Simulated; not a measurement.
# Bi2BrO4Lu, PBE: a self-consistent calculation at fixed positions

Program: an electronic-structure code (development build), plane waves with its own PAW datasets. The cell is a known structure type with other elements put in, then strained and with its atoms displaced. It was generated, and needn't be a real material.

## Input

Lengths are in Å, energies in eV and positions fractional. Keys for the starting density, mixing and convergence are left out.

```yaml
crystal:
  lattice:
    - [3.850965, -0.039878, 0.07038]
    - [-0.039878, 3.639313, 0.116736]
    - [0.173509, 0.287794, 9.793058]
  atoms:
    - { symbol: Bi, position: [0.522491, 0.522494, 0.749108] }
    - { symbol: Bi, position: [0.492053, 0.532986, 0.266062] }
    - { symbol: Br, position: [0.021418, 0.991469, 0.510554] }
    - { symbol: O, position: [0.502748, 0.031924, 0.87033] }
    - { symbol: O, position: [0.002801, 0.458867, 0.873331] }
    - { symbol: O, position: [0.503056, 0.010906, 0.150143] }
    - { symbol: O, position: [0.020891, 0.488017, 0.146408] }
    - { symbol: Lu, position: [0.013191, 0.002851, 0.003007] }
kpoints:
  mp_grid: { grid: [5, 5, 2], shift: [0.5, 0.5, 0.5] }
magnetization:
  spin_polarized: false
scf:
  occupations: { method: fermi_dirac }
  lower_state_search: "off"
hamiltonian:
  pseudopotentials: { kind: paw }
  xc: pbe
basis:
  ecutwfc: 420
```

## Result

- Free energy: -44582.9217 eV per cell, -5572.8652 eV per atom (its zero depends on the PAW datasets)
- Energy extrapolated to zero smearing: -44582.9217 eV per cell
- Valence electrons: 86
- k-points at the start of the run: 25
- Spin: not polarised

Electrons near each atom are the smooth valence density's integral over a sphere (radii in Å: Bi 1.40, Br 1.40, O 0.95, Lu 1.40). The spheres may overlap, only waves up to 11 Å⁻¹ are summed, and the values aren't ionic charges.

| Atom | Electrons |
|---|---|
| Bi 1 | 12.79 |
| Bi 2 | 12.88 |
| Br 3 | 6.06 |
| O 4 | 5.76 |
| O 5 | 5.76 |
| O 6 | 5.76 |
| O 7 | 5.72 |
| Lu 8 | 23.16 |

Long-wave Fourier components of the smooth valence density, as its integral over the cell times exp(-iG·r), in electrons:

| h k l | d, Å | Re | Im |
|---|---|---|---|
| 0 0 1 | 9.774 | 31.0 | -0.94 |
| 0 0 2 | 4.887 | 0.35 | 1.08 |
| 1 0 0 | 3.848 | 4.18 | -1.86 |
| 0 1 0 | 3.634 | 4.59 | 0.09 |
| 1 0 1 | 3.627 | 14.2 | -1.39 |
| 1 0 -1 | 3.536 | 18.4 | -1.34 |
| 0 1 1 | 3.477 | 17.4 | -2.90 |
| 0 1 -1 | 3.339 | 14.2 | -2.43 |
| 0 0 3 | 3.258 | 1.34 | 2.34 |
| 1 0 2 | 3.079 | 36.1 | -5.10 |
| 0 1 2 | 3.006 | 36.3 | -4.98 |
| 1 0 -2 | 2.970 | 36.0 | 0.15 |
| 0 1 -2 | 2.833 | 32.1 | -0.15 |
| 1 -1 0 | 2.673 | 15.3 | 1.33 |

This state isn't known to be the ground state.
